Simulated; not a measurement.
# Rb2TeBr5, PBE: a self-consistent calculation at fixed positions

Program: an electronic-structure code (development build), plane waves with its own PAW datasets. The cell is a crystal's, with a point defect. It was generated, and needn't be a real material.

## Input

Lengths are in Å, energies in eV and positions fractional. Keys for the starting density, mixing and convergence are left out.

```yaml
crystal:
  lattice:
    - [0.052555, 5.162828, 5.242514]
    - [5.160071, 0.04544, 5.249629]
    - [5.276945, 5.286816, -0.071433]
  atoms:
    - { symbol: Rb, position: [0.19378, 0.273522, 0.284872] }
    - { symbol: Rb, position: [0.763052, 0.693744, 0.797539] }
    - { symbol: Te, position: [0.992223, 0.013671, 0.966046] }
    - { symbol: Br, position: [0.766398, 0.240936, 0.216436] }
    - { symbol: Br, position: [0.236834, 0.806703, 0.210635] }
    - { symbol: Br, position: [0.275561, 0.770931, 0.735689] }
    - { symbol: Br, position: [0.735696, 0.265803, 0.727462] }
    - { symbol: Br, position: [0.72674, 0.795183, 0.246729] }
kpoints:
  mp_grid: { grid: [3, 3, 3], shift: [0.5, 0.5, 0.5] }
magnetization:
  spin_polarized: false
scf:
  occupations: { method: fermi_dirac }
  lower_state_search: "off"
hamiltonian:
  pseudopotentials: { kind: paw }
  xc: pbe
basis:
  ecutwfc: 420
```

## Result

- Free energy: -27436.8510 eV per cell, -3429.6064 eV per atom (its zero depends on the PAW datasets)
- Energy extrapolated to zero smearing: -27436.8038 eV per cell
- Valence electrons: 69
- k-points at the start of the run: 14
- Spin: not polarised

Electrons near each atom are the smooth valence density's integral over a sphere (radii in Å: Rb 1.40, Te 1.40, Br 1.40). The spheres may overlap, only waves up to 11 Å⁻¹ are summed, and the values aren't ionic charges.

| Atom | Electrons |
|---|---|
| Rb 1 | 7.44 |
| Rb 2 | 7.44 |
| Te 3 | 14.22 |
| Br 4 | 6.20 |
| Br 5 | 6.14 |
| Br 6 | 6.17 |
| Br 7 | 6.13 |
| Br 8 | 6.12 |

Long-wave Fourier components of the smooth valence density, as its integral over the cell times exp(-iG·r), in electrons:

| h k l | d, Å | Re | Im |
|---|---|---|---|
| 0 0 1 | 6.154 | 15.3 | -2.83 |
| 1 1 1 | 6.044 | 15.1 | 7.92 |
| 0 1 0 | 5.971 | 14.0 | 3.53 |
| 1 0 0 | 5.961 | 15.3 | 6.74 |
| 1 1 0 | 5.281 | 15.7 | -6.26 |
| 1 0 1 | 5.200 | 5.35 | 3.07 |
| 0 1 1 | 5.190 | 5.31 | 0.77 |
| 1 1 2 | 3.734 | 8.76 | -2.11 |
| 0 1 -1 | 3.733 | 16.6 | 3.21 |
| 1 0 -1 | 3.724 | 16.5 | 3.00 |
| 1 2 1 | 3.680 | 17.1 | 2.40 |
| 2 1 1 | 3.678 | 16.4 | 1.23 |
| 1 -1 0 | 3.615 | 8.35 | 1.66 |
| 1 1 -1 | 3.208 | 9.08 | -6.36 |

This state isn't known to be the ground state.
